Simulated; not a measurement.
# CdNSc3, r2SCAN: a self-consistent calculation at fixed positions

Program: an electronic-structure code (development build), plane waves with its own PAW datasets. The cell is a known structure type with other elements put in, at an estimated volume, with no exact symmetry. It was generated, and needn't be a real material.

## Input

Lengths are in Å, energies in eV and positions fractional. Keys for the starting density, mixing and convergence are left out.

```yaml
crystal:
  lattice:
    - [4.31435938, -0.00182952, -0.01036495]
    - [-0.00182952, 4.46943485, 0.06263039]
    - [-0.01036495, 0.06263039, 4.49670218]
  atoms:
    - { symbol: Cd, position: [0.996284, 0.986246, 0.001983] }
    - { symbol: "N", position: [0.480656, 0.476201, 0.517426] }
    - { symbol: Sc, position: [0.497479, 0.478669, 0.005722] }
    - { symbol: Sc, position: [0.995545, 0.493977, 0.500425] }
    - { symbol: Sc, position: [0.52754, 0.982475, 0.535176] }
kpoints:
  mp_grid: { grid: [4, 4, 4], shift: [0.5, 0.0, 0.5] }
magnetization:
  spin_polarized: false
scf:
  occupations: { method: fermi_dirac }
  lower_state_search: "off"
hamiltonian:
  pseudopotentials: { kind: paw }
  xc: r2scan
basis:
  ecutwfc: 500
```

## Result

- Free energy: -15080.1668 eV per cell, -3016.0334 eV per atom (its zero depends on the PAW datasets)
- Energy extrapolated to zero smearing: -15080.1363 eV per cell
- Valence electrons: 58
- k-points at the start of the run: 32
- Spin: not polarised

Electrons near each atom are the smooth valence density's integral over a sphere (radii in Å: Cd 1.40, N 1.02, Sc 1.40). The spheres may overlap, only waves up to 11 Å⁻¹ are summed, and the values aren't ionic charges.

| Atom | Electrons |
|---|---|
| Cd 1 | 18.98 |
| N 2 | 4.99 |
| Sc 3 | 9.63 |
| Sc 4 | 9.74 |
| Sc 5 | 9.65 |

Long-wave Fourier components of the smooth valence density, as its integral over the cell times exp(-iG·r), in electrons:

| h k l | d, Å | Re | Im |
|---|---|---|---|
| 0 0 1 | 4.495 | 4.31 | 1.81 |
| 0 1 0 | 4.468 | 4.11 | 0.29 |
| 1 0 0 | 4.314 | 4.23 | 1.36 |
| 0 1 1 | 3.214 | 11.2 | 1.50 |
| 0 1 -1 | 3.126 | 11.2 | -0.63 |
| 1 0 -1 | 3.120 | 10.8 | 1.12 |
| 1 0 1 | 3.105 | 10.4 | -2.28 |
| 1 -1 0 | 3.105 | 11.1 | 0.15 |
| 1 1 0 | 3.103 | 10.6 | 3.41 |
| 1 -1 -1 | 2.582 | 25.3 | -1.69 |
| 1 1 1 | 2.573 | 24.9 | 0.10 |
| 1 1 -1 | 2.534 | 24.8 | 2.51 |
| 1 -1 1 | 2.528 | 24.1 | -3.94 |
| 0 0 2 | 2.248 | 26.7 | -3.22 |

This state isn't known to be the ground state.
